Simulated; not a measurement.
# Mg2TlCl, a composed functional: a self-consistent calculation at fixed positions

Program: an electronic-structure code (development build), plane waves with its own PAW datasets. The cell is a known structure type with other elements put in, at an estimated volume, with no exact symmetry. It was generated, and needn't be a real material.

## Input

Lengths are in Å, energies in eV and positions fractional. Keys for the starting density, mixing and convergence are left out.

```yaml
crystal:
  lattice:
    - [0.0094877, 3.57804406, 3.58264071]
    - [3.59764918, 0.00579122, 3.58633719]
    - [3.60133967, 3.58543203, 0.00210073]
  atoms:
    - { symbol: Mg, position: [0.234451, 0.228681, 0.259872] }
    - { symbol: Mg, position: [0.750138, 0.739944, 0.728805] }
    - { symbol: Tl, position: [0.007612, 0.973765, 0.006296] }
    - { symbol: Cl, position: [0.495078, 0.484369, 0.531094] }
kpoints:
  mp_grid: { grid: [4, 4, 4], shift: [0.5, 0.0, 0.5] }
magnetization:
  spin_polarized: false
scf:
  occupations: { method: fermi_dirac, width: 0.1104 }
  lower_state_search: "off"
hamiltonian:
  pseudopotentials: { kind: paw }
  xc: { exchange: r2scan, correlation: pbe }
basis:
  ecutwfc: 500
```

## Result

- Free energy: -16393.6471 eV per cell, -4098.4118 eV per atom (its zero depends on the PAW datasets)
- Energy extrapolated to zero smearing: -16393.5721 eV per cell
- Valence electrons: 40
- k-points at the start of the run: 32
- Spin: not polarised

Electrons near each atom are the smooth valence density's integral over a sphere (radii in Å: Mg 1.40, Tl 1.40, Cl 1.28). The spheres may overlap, only waves up to 11 Å⁻¹ are summed, and the values aren't ionic charges.

| Atom | Electrons |
|---|---|
| Mg 1 | 8.70 |
| Mg 2 | 8.71 |
| Tl 3 | 11.38 |
| Cl 4 | 6.25 |

Long-wave Fourier components of the smooth valence density, as its integral over the cell times exp(-iG·r), in electrons:

| h k l | d, Å | Re | Im |
|---|---|---|---|
| 1 1 1 | 4.147 | 4.39 | 1.06 |
| 0 0 1 | 4.144 | 2.68 | 0.54 |
| 0 1 0 | 4.138 | 4.67 | 1.08 |
| 1 0 0 | 4.132 | 5.00 | -0.55 |
| 0 1 1 | 3.595 | -2.41 | -1.39 |
| 1 1 0 | 3.583 | -2.38 | -0.69 |
| 1 0 1 | 3.579 | -2.53 | -2.69 |
| 1 1 2 | 2.541 | 20.8 | 2.28 |
| 1 2 1 | 2.540 | 20.7 | 5.03 |
| 1 0 -1 | 2.536 | 21.1 | 0.75 |
| 0 1 -1 | 2.533 | 20.8 | 2.72 |
| 2 1 1 | 2.532 | 20.9 | 3.03 |
| 1 -1 0 | 2.532 | 21.1 | -2.01 |
| 1 2 2 | 2.169 | 1.62 | 0.90 |

This state isn't known to be the ground state.
